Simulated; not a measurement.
# LaBi2O4I, r2SCAN: a self-consistent calculation at fixed positions

Program: an electronic-structure code (development build), plane waves with its own PAW datasets. The cell is strained, with displaced atoms. It was generated, and needn't be a real material.

## Input

Lengths are in Å, energies in eV and positions fractional. Keys for the starting density, mixing and convergence are left out.

```yaml
crystal:
  lattice:
    - [3.88405, 0.024748, 0.00374]
    - [0.024748, 4.079058, 0.020914]
    - [0.009026, 0.050473, 9.870133]
  atoms:
    - { symbol: La, position: [0.033708, 0.996641, 0.994588] }
    - { symbol: Bi, position: [0.472275, 0.497878, 0.73262] }
    - { symbol: Bi, position: [0.490385, 0.518013, 0.26719] }
    - { symbol: O, position: [0.511596, 0.00992, 0.848746] }
    - { symbol: O, position: [0.996772, 0.509134, 0.849725] }
    - { symbol: O, position: [0.482466, 0.970826, 0.152137] }
    - { symbol: O, position: [0.002165, 0.510356, 0.155481] }
    - { symbol: I, position: [0.007209, 0.003113, 0.499791] }
kpoints:
  mp_grid: { grid: [5, 5, 2], shift: [0.5, 0.0, 0.5] }
magnetization:
  spin_polarized: false
scf:
  occupations: { method: gaussian, width: 0.0107 }
  lower_state_search: "off"
hamiltonian:
  pseudopotentials: { kind: paw }
  xc: r2scan
basis:
  ecutwfc: 500
```

## Result

- Free energy: -40894.7322 eV per cell, -5111.8415 eV per atom (its zero depends on the PAW datasets)
- Energy extrapolated to zero smearing: -40894.7322 eV per cell
- Valence electrons: 82
- k-points at the start of the run: 25
- Spin: not polarised

Electrons near each atom are the smooth valence density's integral over a sphere (radii in Å: La 1.40, Bi 1.40, O 0.95, I 1.40). The spheres may overlap, only waves up to 11 Å⁻¹ are summed, and the values aren't ionic charges.

| Atom | Electrons |
|---|---|
| La 1 | 8.26 |
| Bi 2 | 12.62 |
| Bi 3 | 12.68 |
| O 4 | 5.70 |
| O 5 | 5.71 |
| O 6 | 5.70 |
| O 7 | 5.70 |
| I 8 | 15.14 |

Long-wave Fourier components of the smooth valence density, as the integral over the cell of the density times exp(-iG·r), in electrons:

| h k l | d, Å | Re | Im |
|---|---|---|---|
| 0 0 1 | 9.870 | 4.28 | 0.15 |
| 0 0 2 | 4.935 | -8.49 | 0.62 |
| 0 1 0 | 4.079 | -1.37 | 2.15 |
| 1 0 0 | 3.884 | -1.33 | -4.18 |
| 0 1 1 | 3.783 | -1.96 | 1.25 |
| 0 1 -1 | 3.756 | -6.40 | 0.70 |
| 1 0 1 | 3.616 | -4.20 | -0.24 |
| 1 0 -1 | 3.612 | -4.55 | -0.63 |
| 0 0 3 | 3.290 | -19.3 | 0.98 |
| 0 1 2 | 3.160 | 32.1 | -0.97 |
| 0 1 -2 | 3.128 | 29.9 | -1.57 |
| 1 0 2 | 3.055 | 28.6 | 0.86 |
| 1 0 -2 | 3.049 | 30.7 | 0.15 |
| 1 1 0 | 2.830 | 10.4 | -0.51 |

This state isn't known to be the ground state.
